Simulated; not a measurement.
# Ni4Nd2, HSE06: a self-consistent calculation at fixed positions

Program: an electronic-structure code (development build), plane waves with its own PAW datasets. The cell is a known structure type with other elements put in, at an estimated volume. It was generated, and needn't be a real material.

## Input

Lengths are in Å, energies in eV and positions fractional. Keys for the starting density, mixing and convergence are left out.

```yaml
crystal:
  lattice:
    - [0.0, 3.621417, 3.621417]
    - [3.621417, 0.0, 3.621417]
    - [3.621417, 3.621417, 0.0]
  atoms:
    - { symbol: Ni, position: [0.625, 0.625, 0.625] }
    - { symbol: Ni, position: [0.125, 0.625, 0.625] }
    - { symbol: Ni, position: [0.625, 0.625, 0.125] }
    - { symbol: Ni, position: [0.625, 0.125, 0.625] }
    - { symbol: Nd, position: [0.0, 0.0, 0.0] }
    - { symbol: Nd, position: [0.25, 0.25, 0.25] }
kpoints:
  mp_grid: { grid: [3, 3, 3], shift: [0, 0, 0] }
magnetization:
  spin_polarized: false
scf:
  occupations: { method: fermi_dirac }
hamiltonian:
  pseudopotentials: { kind: paw }
  xc: hse06
basis:
  ecutwfc: 420
```

## Result

The hybrid ran on the mesh above. Its free energy and density were then corrected to a 4×4×4 mesh, by adding the change that a PBE run showed between the two meshes.

- Free energy: -38012.5524 eV per cell, -6335.4254 eV per atom (its zero depends on the PAW datasets)
- Valence electrons: 100
- Spin: not polarised

Electrons near each atom are the smooth valence density's integral over a sphere (radii in Å: Ni 1.38, Nd 1.40). The spheres may overlap, only waves up to 11 Å⁻¹ are summed, and the values aren't ionic charges.

| Atom | Electrons |
|---|---|
| Ni 1 | 17.82 |
| Ni 2 | 17.82 |
| Ni 3 | 17.82 |
| Ni 4 | 17.82 |
| Nd 5 | 11.72 |
| Nd 6 | 11.72 |

Long-wave Fourier components of the smooth valence density, as its integral over the cell times exp(-iG·r), in electrons:

| h k l | d, Å | Re | Im |
|---|---|---|---|
| 0 0 1 | 4.182 | -12.9 | 12.8 |
| 0 1 0 | 4.182 | -12.9 | 12.9 |
| 1 0 0 | 4.182 | -12.9 | 12.9 |
| 1 1 1 | 4.182 | -12.8 | -12.9 |
| 0 1 -1 | 2.561 | 10.3 | 0.02 |
| 1 0 -1 | 2.561 | 10.4 | 0.03 |
| 1 1 2 | 2.561 | 10.3 | -0.04 |
| 1 2 1 | 2.561 | 10.3 | -0.02 |
| 1 -1 0 | 2.561 | 10.4 | 0.00 |
| 2 1 1 | 2.561 | 10.4 | -0.03 |
| 0 1 2 | 2.184 | 19.8 | 19.8 |
| 0 2 1 | 2.184 | 19.8 | 19.8 |
| 1 0 2 | 2.184 | 19.8 | 19.8 |
| 1 1 -1 | 2.184 | 19.8 | -19.8 |

This state isn't known to be the ground state.
